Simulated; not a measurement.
# Sn3Rh3Ho3, PBE: a self-consistent calculation at fixed positions

Program: an electronic-structure code (development build), plane waves with its own PAW datasets. The cell matches entry 7222596 of the Crystallography Open Database, at 1.017 times its volume per atom.

## Input

Lengths are in Å, energies in eV and positions fractional. Keys for the starting density, mixing and convergence are left out.

```yaml
crystal:
  lattice:
    - [3.793693, 6.570867, 0.0]
    - [-3.793693, 6.570867, 0.0]
    - [0.0, 0.0, 3.792184]
  atoms:
    - { symbol: Sn, position: [0.73784, 0.26216, 0.5] }
    - { symbol: Sn, position: [0.26216, 0.0, 0.5] }
    - { symbol: Sn, position: [0.0, 0.73784, 0.5] }
    - { symbol: Rh, position: [0.0, 0.0, 0.0] }
    - { symbol: Ho, position: [0.40395, 0.59605, 0.0] }
    - { symbol: Ho, position: [0.59605, 0.0, 0.0] }
    - { symbol: Ho, position: [0.0, 0.40395, 0.0] }
    - { symbol: Rh, position: [0.3333, 0.3334, 0.5] }
    - { symbol: Rh, position: [0.6667, 0.6666, 0.5] }
kpoints:
  mp_grid: { grid: [3, 3, 5], shift: [0.0, 0.0, 0.5] }
magnetization:
  spin_polarized: false
scf:
  occupations: { method: fermi_dirac }
  lower_state_search: "off"
hamiltonian:
  pseudopotentials: { kind: paw }
  xc: pbe
basis:
  ecutwfc: 420
```

## Result

- Free energy: -71239.3912 eV per cell, -7915.4879 eV per atom (its zero depends on the PAW datasets)
- Energy extrapolated to zero smearing: -71238.3625 eV per cell
- Valence electrons: 156
- k-points at the start of the run: 12
- Spin: not polarised

Electrons near each atom are the smooth valence density's integral over a sphere (radii in Å: Sn 1.40, Rh 1.40, Ho 1.40). The spheres may overlap, only waves up to 11 Å⁻¹ are summed, and the values aren't ionic charges.

| Atom | Electrons |
|---|---|
| Sn 1 | 12.38 |
| Sn 2 | 12.38 |
| Sn 3 | 12.38 |
| Rh 4 | 16.39 |
| Ho 5 | 19.00 |
| Ho 6 | 19.00 |
| Ho 7 | 19.00 |
| Rh 8 | 16.26 |
| Rh 9 | 16.26 |

Long-wave Fourier components of the smooth valence density, as its integral over the cell times exp(-iG·r), in electrons:

| h k l | d, Å | Re | Im |
|---|---|---|---|
| 0 1 0 | 6.571 | -1.80 | 0.00 |
| 1 0 0 | 6.571 | -1.79 | 0.00 |
| 1 1 0 | 6.571 | -1.79 | 0.00 |
| 1 -1 0 | 3.794 | 6.81 | 11.4 |
| 1 2 0 | 3.794 | 6.81 | 11.4 |
| 2 1 0 | 3.794 | 6.80 | -11.4 |
| 0 0 1 | 3.792 | 4.89 | 0.00 |
| 0 2 0 | 3.285 | 16.1 | 0.00 |
| 2 0 0 | 3.285 | 16.0 | 0.00 |
| 2 2 0 | 3.285 | 16.0 | 0.00 |
| 0 1 1 | 3.284 | 6.41 | 0.00 |
| 0 1 -1 | 3.284 | 6.41 | 0.00 |
| 1 0 1 | 3.284 | 6.40 | 0.00 |
| 1 0 -1 | 3.284 | 6.40 | 0.00 |

This state isn't known to be the ground state.
